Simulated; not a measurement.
# I2F2Se2, PBE: a self-consistent calculation at fixed positions

Program: an electronic-structure code (development build), plane waves with its own PAW datasets. The cell is a known structure type with other elements put in, then strained and with its atoms displaced. It was generated, and needn't be a real material.

## Input

Lengths are in Å, energies in eV and positions fractional. Keys for the starting density, mixing and convergence are left out.

```yaml
crystal:
  lattice:
    - [4.061095, 0.02071, -0.005701]
    - [0.017949, 3.535968, -0.029047]
    - [-0.011331, -0.066619, 8.042936]
  atoms:
    - { symbol: I, position: [0.014579, 0.484388, 0.158828] }
    - { symbol: I, position: [0.492408, 0.088285, 0.888539] }
    - { symbol: F, position: [0.982879, 0.981316, 0.987622] }
    - { symbol: F, position: [0.479104, 0.458297, 0.017991] }
    - { symbol: Se, position: [0.036722, 0.990688, 0.386251] }
    - { symbol: Se, position: [0.57025, 0.502696, 0.645476] }
kpoints:
  mp_grid: { grid: [5, 5, 3], shift: [0.5, 0.0, 0.0] }
magnetization:
  spin_polarized: false
scf:
  occupations: { method: gaussian, width: 0.2131 }
  lower_state_search: "off"
hamiltonian:
  pseudopotentials: { kind: paw }
  xc: pbe
basis:
  ecutwfc: 420
```

## Result

- Free energy: -27568.2236 eV per cell, -4594.7039 eV per atom (its zero depends on the PAW datasets)
- Energy extrapolated to zero smearing: -27568.2097 eV per cell
- Valence electrons: 80
- k-points at the start of the run: 38
- Spin: not polarised

Electrons near each atom are the smooth valence density's integral over a sphere (radii in Å: I 1.40, F 0.96, Se 1.40). The spheres may overlap, only waves up to 11 Å⁻¹ are summed, and the values aren't ionic charges.

| Atom | Electrons |
|---|---|
| I 1 | 15.34 |
| I 2 | 16.16 |
| F 3 | 6.82 |
| F 4 | 7.07 |
| Se 5 | 14.94 |
| Se 6 | 14.92 |

Long-wave Fourier components of the smooth valence density, as its integral over the cell times exp(-iG·r), in electrons:

| h k l | d, Å | Re | Im |
|---|---|---|---|
| 0 0 1 | 8.042 | 13.0 | -1.21 |
| 1 0 0 | 4.061 | 0.91 | 0.68 |
| 0 0 2 | 4.021 | 7.12 | 0.75 |
| 1 0 -1 | 3.629 | 1.92 | 30.1 |
| 1 0 1 | 3.621 | -11.1 | -34.4 |
| 0 1 0 | 3.535 | -1.49 | -6.96 |
| 0 1 -1 | 3.256 | -3.09 | -5.60 |
| 0 1 1 | 3.217 | 2.51 | -6.75 |
| 1 0 -2 | 2.861 | -7.71 | -4.26 |
| 1 0 2 | 2.853 | 4.47 | 1.71 |
| 0 0 3 | 2.681 | 10.8 | 1.40 |
| 1 1 0 | 2.680 | 11.4 | 1.23 |
| 0 1 -2 | 2.677 | 6.25 | -38.7 |
| 1 -1 0 | 2.653 | 12.4 | -11.0 |

This state isn't known to be the ground state.
